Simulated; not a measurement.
# Zn24ClF7, r2SCAN: a self-consistent calculation at fixed positions

Program: an electronic-structure code (development build), plane waves with its own PAW datasets. The cell is a crystal's, with a point defect. It was generated, and needn't be a real material.

## Input

Lengths are in Å, energies in eV and positions fractional. Keys for the starting density, mixing and convergence are left out.

```yaml
crystal:
  lattice:
    - [7.894634, 3.90018, -0.013267]
    - [-0.019411, 7.825916, 3.955704]
    - [-0.011388, -0.003758, 7.918924]
  atoms:
    - { symbol: Zn, position: [0.012077, 0.206615, 0.193244] }
    - { symbol: Zn, position: [0.967762, 0.255714, 0.621681] }
    - { symbol: Zn, position: [0.979223, 0.759115, 0.408809] }
    - { symbol: Zn, position: [0.990051, 0.731803, 0.880127] }
    - { symbol: Zn, position: [0.475199, 0.03989, 0.247276] }
    - { symbol: Zn, position: [0.523769, 0.970307, 0.742975] }
    - { symbol: Zn, position: [0.502729, 0.481213, 0.000105] }
    - { symbol: Zn, position: [0.46177, 0.49893, 0.462619] }
    - { symbol: Zn, position: [0.269468, 0.375491, 0.068176] }
    - { symbol: Zn, position: [0.23691, 0.361856, 0.586256] }
    - { symbol: Zn, position: [0.250196, 0.864279, 0.339106] }
    - { symbol: Zn, position: [0.259002, 0.821618, 0.822115] }
    - { symbol: Zn, position: [0.745028, 0.116725, 0.181339] }
    - { symbol: Zn, position: [0.766587, 0.16327, 0.619134] }
    - { symbol: Zn, position: [0.730143, 0.678781, 0.412131] }
    - { symbol: Zn, position: [0.725206, 0.660904, 0.920684] }
    - { symbol: Zn, position: [0.18643, 0.135473, 0.390846] }
    - { symbol: Zn, position: [0.261771, 0.117828, 0.988382] }
    - { symbol: Zn, position: [0.246362, 0.641728, 0.176588] }
    - { symbol: Zn, position: [0.220256, 0.632294, 0.676095] }
    - { symbol: Zn, position: [0.763934, 0.39667, 0.296955] }
    - { symbol: Zn, position: [0.753178, 0.35469, 0.798646] }
    - { symbol: Zn, position: [0.768779, 0.84819, 0.076867] }
    - { symbol: Zn, position: [0.787078, 0.852394, 0.566782] }
    - { symbol: Cl, position: [0.999703, 0.990797, 0.002102] }
    - { symbol: F, position: [0.954062, 0.997424, 0.503455] }
    - { symbol: F, position: [0.009471, 0.45448, 0.263136] }
    - { symbol: F, position: [0.015643, 0.5174, 0.723414] }
    - { symbol: F, position: [0.515662, 0.256726, 0.427438] }
    - { symbol: F, position: [0.511834, 0.24814, 0.944222] }
    - { symbol: F, position: [0.511839, 0.708668, 0.121351] }
    - { symbol: F, position: [0.489182, 0.752326, 0.601331] }
kpoints:
  mp_grid: { grid: [3, 3, 3], shift: [0.5, 0.0, 0.0] }
magnetization:
  spin_polarized: false
scf:
  occupations: { method: fermi_dirac, width: 0.0763 }
  lower_state_search: "off"
hamiltonian:
  pseudopotentials: { kind: paw }
  xc: r2scan
basis:
  ecutwfc: 500
```

## Result

- Free energy: -86552.8794 eV per cell, -2704.7775 eV per atom (its zero depends on the PAW datasets)
- Energy extrapolated to zero smearing: -86552.7995 eV per cell
- Valence electrons: 344
- k-points at the start of the run: 14
- Spin: not polarised

Electrons near each atom are the smooth valence density's integral over a sphere (radii in Å: Zn 1.40, Cl 1.28, F 0.96). The spheres may overlap, only waves up to 11 Å⁻¹ are summed, and the values aren't ionic charges.

| Atom | Electrons |
|---|---|
| Zn 1 | 11.71 |
| Zn 2 | 11.29 |
| Zn 3 | 11.39 |
| Zn 4 | 11.19 |
| Zn 5 | 11.20 |
| Zn 6 | 11.04 |
| Zn 7 | 11.11 |
| Zn 8 | 11.15 |
| Zn 9 | 11.20 |
| Zn 10 | 10.97 |
| Zn 11 | 11.26 |
| Zn 12 | 11.12 |
| Zn 13 | 11.15 |
| Zn 14 | 11.33 |
| Zn 15 | 11.16 |
| Zn 16 | 11.22 |
| Zn 17 | 11.68 |
| Zn 18 | 11.10 |
| Zn 19 | 11.18 |
| Zn 20 | 11.22 |
| Zn 21 | 11.19 |
| Zn 22 | 11.08 |
| Zn 23 | 11.15 |
| Zn 24 | 11.37 |
| Cl 25 | 6.26 |
| F 26 | 6.71 |
| F 27 | 6.67 |
| F 28 | 6.67 |
| F 29 | 6.67 |
| F 30 | 6.68 |
| F 31 | 6.65 |
| F 32 | 6.64 |

Long-wave Fourier components of the smooth valence density, as its integral over the cell times exp(-iG·r), in electrons:

| h k l | d, Å | Re | Im |
|---|---|---|---|
| 1 0 0 | 7.901 | 7.01 | 3.61 |
| 0 1 0 | 7.024 | -1.79 | 5.38 |
| 1 1 0 | 7.005 | 6.32 | 7.32 |
| 0 1 1 | 6.900 | -15.9 | -6.19 |
| 0 0 1 | 6.897 | -9.27 | -13.2 |
| 1 0 -1 | 5.873 | -11.6 | -9.22 |
| 1 1 1 | 5.856 | -15.3 | 2.38 |
| 1 -1 -1 | 4.720 | 9.45 | 5.18 |
| 1 0 1 | 4.710 | -21.4 | -4.06 |
| 1 -1 0 | 4.377 | 7.20 | 7.56 |
| 2 1 0 | 4.363 | -1.34 | -4.10 |
| 1 1 -1 | 4.318 | 4.57 | 1.41 |
| 1 2 1 | 4.312 | 11.5 | 8.04 |
| 0 2 1 | 4.032 | -8.46 | -19.0 |

This state isn't known to be the ground state.
